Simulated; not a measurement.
# Cu2Al2Br8, PBE: a self-consistent calculation at fixed positions

Program: an electronic-structure code (development build), plane waves with its own PAW datasets. The cell is strained, with displaced atoms. It was generated, and needn't be a real material.

## Input

Lengths are in Å, energies in eV and positions fractional. Keys for the starting density, mixing and convergence are left out.

```yaml
crystal:
  lattice:
    - [5.790268, -0.057855, 0.007242]
    - [-0.057855, 5.981903, 0.050409]
    - [0.013399, 0.093259, 10.65984]
  atoms:
    - { symbol: Cu, position: [0.504968, 0.507299, 0.506216] }
    - { symbol: Cu, position: [0.49593, 0.506123, 0.007736] }
    - { symbol: Al, position: [0.496818, 0.004582, 0.249694] }
    - { symbol: Al, position: [0.004938, 0.497979, 0.746521] }
    - { symbol: Br, position: [0.732701, 0.210854, 0.379417] }
    - { symbol: Br, position: [0.243697, 0.271554, 0.631613] }
    - { symbol: Br, position: [0.255516, 0.762006, 0.367623] }
    - { symbol: Br, position: [0.770021, 0.747576, 0.639397] }
    - { symbol: Br, position: [0.752275, 0.766658, 0.135205] }
    - { symbol: Br, position: [0.217217, 0.754537, 0.881198] }
    - { symbol: Br, position: [0.242755, 0.238616, 0.123852] }
    - { symbol: Br, position: [0.743624, 0.270499, 0.875765] }
kpoints:
  mp_grid: { grid: [3, 3, 2], shift: [0.0, 0.0, 0.5] }
magnetization:
  spin_polarized: false
scf:
  occupations: { method: fermi_dirac }
  lower_state_search: "off"
hamiltonian:
  pseudopotentials: { kind: paw }
  xc: pbe
basis:
  ecutwfc: 420
```

## Result

- Free energy: -36600.7397 eV per cell, -3050.0616 eV per atom (its zero depends on the PAW datasets)
- Energy extrapolated to zero smearing: -36600.7397 eV per cell
- Valence electrons: 100
- k-points at the start of the run: 9
- Spin: not polarised

Electrons near each atom are the smooth valence density's integral over a sphere (radii in Å: Cu 1.40, Al 1.40, Br 1.40). The spheres may overlap, only waves up to 11 Å⁻¹ are summed, and the values aren't ionic charges.

| Atom | Electrons |
|---|---|
| Cu 1 | 18.31 |
| Cu 2 | 18.35 |
| Al 3 | 2.22 |
| Al 4 | 2.22 |
| Br 5 | 6.14 |
| Br 6 | 6.14 |
| Br 7 | 6.14 |
| Br 8 | 6.13 |
| Br 9 | 6.11 |
| Br 10 | 6.09 |
| Br 11 | 6.10 |
| Br 12 | 6.12 |

Long-wave Fourier components of the smooth valence density, as the integral over the cell of the density times exp(-iG·r), in electrons:

| h k l | d, Å | Re | Im |
|---|---|---|---|
| 0 0 1 | 10.659 | 0.64 | -0.14 |
| 0 1 0 | 5.980 | -33.7 | 1.71 |
| 1 0 0 | 5.789 | -33.6 | 0.08 |
| 0 0 2 | 5.329 | 29.3 | -2.89 |
| 0 1 1 | 5.254 | 0.08 | -5.69 |
| 0 1 -1 | 5.178 | -0.84 | 5.75 |
| 1 0 1 | 5.093 | 0.39 | 3.38 |
| 1 0 -1 | 5.082 | 1.19 | -5.96 |
| 1 -1 0 | 4.201 | 30.7 | 0.36 |
| 1 1 0 | 4.119 | 30.2 | 0.90 |
| 0 1 2 | 4.013 | -32.1 | 3.77 |
| 0 1 -2 | 3.945 | -31.8 | -3.64 |
| 1 0 2 | 3.926 | -32.1 | 1.39 |
| 1 -1 -1 | 3.922 | -1.33 | -0.89 |

This state isn't known to be the ground state.
